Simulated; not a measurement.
# Zr2N2Br2, PBE: a self-consistent calculation at fixed positions

Program: an electronic-structure code (development build), plane waves with its own PAW datasets. The cell is strained, with displaced atoms. It was generated, and needn't be a real material.

## Input

Lengths are in Å, energies in eV and positions fractional. Keys for the starting density, mixing and convergence are left out.

```yaml
crystal:
  lattice:
    - [4.090883, 0.000755, -0.000214]
    - [0.000656, 3.560462, -0.00051]
    - [-0.000452, -0.00124, 8.648509]
  atoms:
    - { symbol: Zr, position: [0.985548, 0.51574, 0.108894] }
    - { symbol: Zr, position: [0.518989, 0.002046, 0.907565] }
    - { symbol: "N", position: [0.012021, 0.986601, 0.944316] }
    - { symbol: "N", position: [0.535487, 0.490235, 0.028118] }
    - { symbol: Br, position: [0.009523, 0.968467, 0.357374] }
    - { symbol: Br, position: [0.456327, 0.464025, 0.655981] }
kpoints:
  mp_grid: { grid: [5, 5, 2], shift: [0.0, 0.0, 0.0] }
magnetization:
  spin_polarized: false
scf:
  occupations: { method: fermi_dirac }
  lower_state_search: "off"
hamiltonian:
  pseudopotentials: { kind: paw }
  xc: pbe
basis:
  ecutwfc: 420
```

## Result

- Free energy: -14710.9543 eV per cell, -2451.8257 eV per atom (its zero depends on the PAW datasets)
- Energy extrapolated to zero smearing: -14710.9543 eV per cell
- Valence electrons: 48
- k-points at the start of the run: 26
- Spin: not polarised

Electrons near each atom are the smooth valence density's integral over a sphere (radii in Å: Zr 1.40, N 1.02, Br 1.40). The spheres may overlap, only waves up to 11 Å⁻¹ are summed, and the values aren't ionic charges.

| Atom | Electrons |
|---|---|
| Zr 1 | 10.25 |
| Zr 2 | 10.54 |
| N 3 | 5.00 |
| N 4 | 5.14 |
| Br 5 | 6.09 |
| Br 6 | 6.10 |

Long-wave Fourier components of the smooth valence density, as its integral over the cell times exp(-iG·r), in electrons:

| h k l | d, Å | Re | Im |
|---|---|---|---|
| 0 0 1 | 8.649 | 19.1 | 0.31 |
| 0 0 2 | 4.324 | 9.44 | 0.99 |
| 1 0 0 | 4.091 | 0.24 | 0.83 |
| 1 0 -1 | 3.698 | -1.75 | 15.1 |
| 1 0 1 | 3.698 | 0.09 | -9.99 |
| 0 1 0 | 3.561 | 0.04 | 0.59 |
| 0 1 -1 | 3.293 | -1.44 | -3.65 |
| 0 1 1 | 3.292 | 1.53 | 4.67 |
| 1 0 -2 | 2.972 | -1.13 | 3.73 |
| 1 0 2 | 2.972 | -1.50 | -1.07 |
| 0 0 3 | 2.883 | 6.31 | 1.16 |
| 0 1 -2 | 2.749 | 1.44 | -17.5 |
| 0 1 2 | 2.748 | 0.20 | 17.9 |
| 1 1 0 | 2.686 | 0.32 | 1.65 |

This state isn't known to be the ground state.
